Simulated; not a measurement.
# Hg2Gd2Cs2Se6, PBE: a self-consistent calculation at fixed positions

Program: an electronic-structure code (development build), plane waves with its own PAW datasets. The cell is strained, with displaced atoms. It was generated, and needn't be a real material.

## Input

Lengths are in Å, energies in eV and positions fractional. Keys for the starting density, mixing and convergence are left out.

```yaml
crystal:
  lattice:
    - [4.220855, -0.009659, -0.011874]
    - [2.128353, -7.845405, -0.001952]
    - [0.030851, 0.005579, -10.993878]
  atoms:
    - { symbol: Hg, position: [0.495197, 0.073494, 0.746561] }
    - { symbol: Hg, position: [0.533061, 0.915836, 0.245649] }
    - { symbol: Gd, position: [0.003027, 0.010371, 0.010093] }
    - { symbol: Gd, position: [0.030074, 0.992401, 0.511587] }
    - { symbol: Cs, position: [0.745252, 0.512094, 0.762447] }
    - { symbol: Cs, position: [0.274065, 0.489901, 0.248199] }
    - { symbol: Se, position: [0.364592, 0.264423, 0.962353] }
    - { symbol: Se, position: [0.576146, 0.725223, 0.452116] }
    - { symbol: Se, position: [0.579549, 0.776292, 0.049645] }
    - { symbol: Se, position: [0.403214, 0.242678, 0.543588] }
    - { symbol: Se, position: [0.05583, 0.869672, 0.752416] }
    - { symbol: Se, position: [0.951244, 0.142574, 0.242187] }
kpoints:
  mp_grid: { grid: [5, 3, 2], shift: [0.0, 0.0, 0.0] }
magnetization:
  spin_polarized: false
scf:
  occupations: { method: fermi_dirac }
  lower_state_search: "off"
hamiltonian:
  pseudopotentials: { kind: paw }
  xc: pbe
basis:
  ecutwfc: 420
```

## Result

- Free energy: -90446.6687 eV per cell, -7537.2224 eV per atom (its zero depends on the PAW datasets)
- Energy extrapolated to zero smearing: -90445.8121 eV per cell
- Valence electrons: 190
- k-points at the start of the run: 16
- Spin: not polarised

Electrons near each atom are the smooth valence density's integral over a sphere (radii in Å: Hg 1.40, Gd 1.40, Cs 1.40, Se 1.40). The spheres may overlap, only waves up to 11 Å⁻¹ are summed, and the values aren't ionic charges.

| Atom | Electrons |
|---|---|
| Hg 1 | 18.67 |
| Hg 2 | 18.70 |
| Gd 3 | 15.86 |
| Gd 4 | 15.80 |
| Cs 5 | 6.70 |
| Cs 6 | 6.70 |
| Se 7 | 14.97 |
| Se 8 | 14.98 |
| Se 9 | 15.18 |
| Se 10 | 15.03 |
| Se 11 | 15.12 |
| Se 12 | 15.06 |

Long-wave Fourier components of the smooth valence density, as its integral over the cell times exp(-iG·r), in electrons:

| h k l | d, Å | Re | Im |
|---|---|---|---|
| 0 0 1 | 10.994 | 1.93 | -1.40 |
| 0 1 0 | 7.840 | 69.2 | -0.20 |
| 0 1 -1 | 6.387 | -7.27 | -3.31 |
| 0 1 1 | 6.380 | 12.5 | -0.50 |
| 0 0 2 | 5.497 | 2.64 | -7.01 |
| 0 1 -2 | 4.503 | -6.41 | 7.43 |
| 0 1 2 | 4.499 | -10.3 | -11.9 |
| 1 1 0 | 4.080 | -8.90 | -5.52 |
| 1 0 0 | 4.071 | -22.7 | -5.45 |
| 0 2 0 | 3.920 | -2.14 | 2.14 |
| 1 1 1 | 3.832 | -29.8 | 1.46 |
| 1 0 1 | 3.825 | 13.5 | 2.66 |
| 1 1 -1 | 3.819 | 21.9 | 0.80 |
| 1 0 -1 | 3.811 | -7.67 | -1.55 |

This state isn't known to be the ground state.
